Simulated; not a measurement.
# Ge5O10, r2SCAN: a self-consistent calculation at fixed positions

Program: an electronic-structure code (development build), plane waves with its own PAW datasets. The cell is a slab in vacuum. It was generated, and needn't be a real material.

## Input

Lengths are in Å, energies in eV and positions fractional. Keys for the starting density, mixing and convergence are left out.

```yaml
crystal:
  lattice:
    - [2.704996, 0.0, 0.0]
    - [0.072696, -2.553592, 0.0]
    - [0.0, 0.0, 37.49053839]
  atoms:
    - { symbol: Ge, position: [0.278645, 0.226149, 0.2511185] }
    - { symbol: Ge, position: [0.8068, 0.582218, 0.37087253] }
    - { symbol: Ge, position: [0.498467, 0.075981, 0.49240984] }
    - { symbol: Ge, position: [0.893789, 0.586686, 0.61302408] }
    - { symbol: Ge, position: [0.593278, 0.00063, 0.74473629] }
    - { symbol: O, position: [0.822547, 0.742038, 0.28930356] }
    - { symbol: O, position: [0.364216, 0.150373, 0.4113681] }
    - { symbol: O, position: [0.91654, 0.637844, 0.53132698] }
    - { symbol: O, position: [0.573246, 0.977078, 0.65456677] }
    - { symbol: O, position: [0.081189, 0.481398, 0.77327613] }
    - { symbol: O, position: [0.730268, 0.730258, 0.22672387] }
    - { symbol: O, position: [0.289476, 0.176601, 0.34102196] }
    - { symbol: O, position: [0.940031, 0.561083, 0.46286777] }
    - { symbol: O, position: [0.527492, 0.087183, 0.59360795] }
    - { symbol: O, position: [0.068029, 0.569202, 0.71037733] }
kpoints:
  mp_grid: { grid: [7, 7, 1], shift: [0.5, 0.5, 0.0] }
magnetization:
  spin_polarized: false
scf:
  occupations: { method: fermi_dirac }
  lower_state_search: "off"
hamiltonian:
  pseudopotentials: { kind: paw }
  xc: r2scan
efield:
  axis: 3
  dipole_correction: true
basis:
  ecutwfc: 500
```

## Result

- Free energy: -27173.4096 eV per cell, -1811.5606 eV per atom (its zero depends on the PAW datasets)
- Energy extrapolated to zero smearing: -27173.2853 eV per cell
- Valence electrons: 130
- k-points at the start of the run: 25
- Spin: not polarised

Electrons near each atom are the smooth valence density's integral over a sphere (radii in Å: Ge 1.40, O 0.95). The spheres may overlap, only waves up to 11 Å⁻¹ are summed, and the values aren't ionic charges.

| Atom | Electrons |
|---|---|
| Ge 1 | 13.27 |
| Ge 2 | 13.06 |
| Ge 3 | 13.06 |
| Ge 4 | 14.10 |
| Ge 5 | 13.14 |
| O 6 | 5.43 |
| O 7 | 5.39 |
| O 8 | 5.45 |
| O 9 | 5.40 |
| O 10 | 5.62 |
| O 11 | 5.72 |
| O 12 | 5.58 |
| O 13 | 5.58 |
| O 14 | 5.87 |
| O 15 | 5.48 |

Long-wave Fourier components of the smooth valence density, as its integral over the cell times exp(-iG·r), in electrons:

| h k l | d, Å | Re | Im |
|---|---|---|---|
| 0 0 1 | 37.490 | -64.3 | -1.84 |
| 0 0 2 | 18.745 | -23.2 | 0.84 |
| 0 0 3 | 12.497 | 12.6 | 0.70 |
| 0 0 4 | 9.373 | 21.4 | -0.79 |
| 0 0 5 | 7.498 | 4.40 | 0.26 |
| 0 0 6 | 6.248 | -21.3 | 2.65 |
| 0 0 7 | 5.356 | -21.8 | -9.84 |
| 0 0 8 | 4.686 | 50.3 | 15.1 |
| 0 0 9 | 4.166 | -20.9 | -10.9 |
| 0 0 10 | 3.749 | -5.83 | 1.18 |
| 0 0 11 | 3.408 | -2.66 | 4.03 |
| 0 0 12 | 3.124 | 7.38 | -4.47 |
| 0 0 13 | 2.884 | 5.94 | 5.07 |
| 1 0 0 | 2.704 | -3.22 | 13.2 |

This state isn't known to be the ground state.
